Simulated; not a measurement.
# Cu8Li2S6, r2SCAN: a self-consistent calculation at fixed positions

Program: an electronic-structure code (development build), plane waves with its own PAW datasets. The cell is a known structure type with other elements put in, then strained and with its atoms displaced. It was generated, and needn't be a real material.

## Input

Lengths are in Å, energies in eV and positions fractional. Keys for the starting density, mixing and convergence are left out.

```yaml
crystal:
  lattice:
    - [3.895108, -0.000692, -0.000683]
    - [1.948736, -6.657434, 0.000485]
    - [0.001745, 0.001237, -9.956569]
  atoms:
    - { symbol: Cu, position: [0.142015, 0.75903, 0.454686] }
    - { symbol: Cu, position: [0.878195, 0.193193, 0.962793] }
    - { symbol: Cu, position: [0.84301, 0.242061, 0.516957] }
    - { symbol: Cu, position: [0.203244, 0.787659, 0.000369] }
    - { symbol: Li, position: [0.266857, 0.492436, 0.780347] }
    - { symbol: Li, position: [0.73771, 0.473049, 0.257297] }
    - { symbol: S, position: [0.068154, 0.857527, 0.248584] }
    - { symbol: S, position: [0.903868, 0.102651, 0.740001] }
    - { symbol: S, position: [0.636193, 0.701706, 0.556118] }
    - { symbol: S, position: [0.406378, 0.295119, 0.028958] }
    - { symbol: S, position: [0.345196, 0.29225, 0.44514] }
    - { symbol: S, position: [0.665704, 0.691659, 0.94157] }
    - { symbol: Cu, position: [0.525209, 0.974995, 0.615295] }
    - { symbol: Cu, position: [0.537286, 0.021811, 0.125782] }
    - { symbol: Cu, position: [0.522811, 0.97946, 0.362153] }
    - { symbol: Cu, position: [0.500382, 0.021866, 0.870659] }
kpoints:
  mp_grid: { grid: [5, 3, 2], shift: [0.5, 0.0, 0.0] }
magnetization:
  spin_polarized: false
scf:
  occupations: { method: fermi_dirac, width: 0.0237 }
  lower_state_search: "off"
hamiltonian:
  pseudopotentials: { kind: paw }
  xc: r2scan
total_charge: -1
basis:
  ecutwfc: 500
```

## Result

- Free energy: -58888.6482 eV per cell, -3680.5405 eV per atom (its zero depends on the PAW datasets)
- Energy extrapolated to zero smearing: -58888.6406 eV per cell
- Valence electrons: 195
- k-points at the start of the run: 16
- Spin: not polarised

Electrons near each atom are the smooth valence density's integral over a sphere (radii in Å: Cu 1.40, Li 1.40, S 1.32). The spheres may overlap, only waves up to 11 Å⁻¹ are summed, and the values aren't ionic charges.

| Atom | Electrons |
|---|---|
| Cu 1 | 19.04 |
| Cu 2 | 19.35 |
| Cu 3 | 19.03 |
| Cu 4 | 19.22 |
| Li 5 | 2.31 |
| Li 6 | 2.23 |
| S 7 | 5.56 |
| S 8 | 5.58 |
| S 9 | 5.93 |
| S 10 | 6.04 |
| S 11 | 5.75 |
| S 12 | 5.99 |
| Cu 13 | 19.20 |
| Cu 14 | 18.94 |
| Cu 15 | 18.88 |
| Cu 16 | 19.05 |

Long-wave Fourier components of the smooth valence density, as its integral over the cell times exp(-iG·r), in electrons:

| h k l | d, Å | Re | Im |
|---|---|---|---|
| 0 0 1 | 9.957 | 0.55 | 0.47 |
| 0 1 0 | 6.657 | 79.1 | 1.07 |
| 0 1 -1 | 5.535 | -3.96 | -5.29 |
| 0 1 1 | 5.533 | 18.3 | -5.13 |
| 0 0 2 | 4.978 | 62.8 | 14.9 |
| 0 1 -2 | 3.987 | 7.34 | -1.97 |
| 0 1 2 | 3.986 | -0.46 | 0.01 |
| 1 1 0 | 3.739 | -5.70 | 5.21 |
| 1 0 0 | 3.738 | -31.4 | 6.63 |
| 1 1 1 | 3.500 | 14.1 | 1.59 |
| 1 0 1 | 3.500 | -10.6 | -4.66 |
| 1 1 -1 | 3.500 | -3.70 | -1.06 |
| 1 0 -1 | 3.499 | 4.44 | -7.07 |
| 0 2 0 | 3.329 | -3.28 | -2.30 |

This state isn't known to be the ground state.
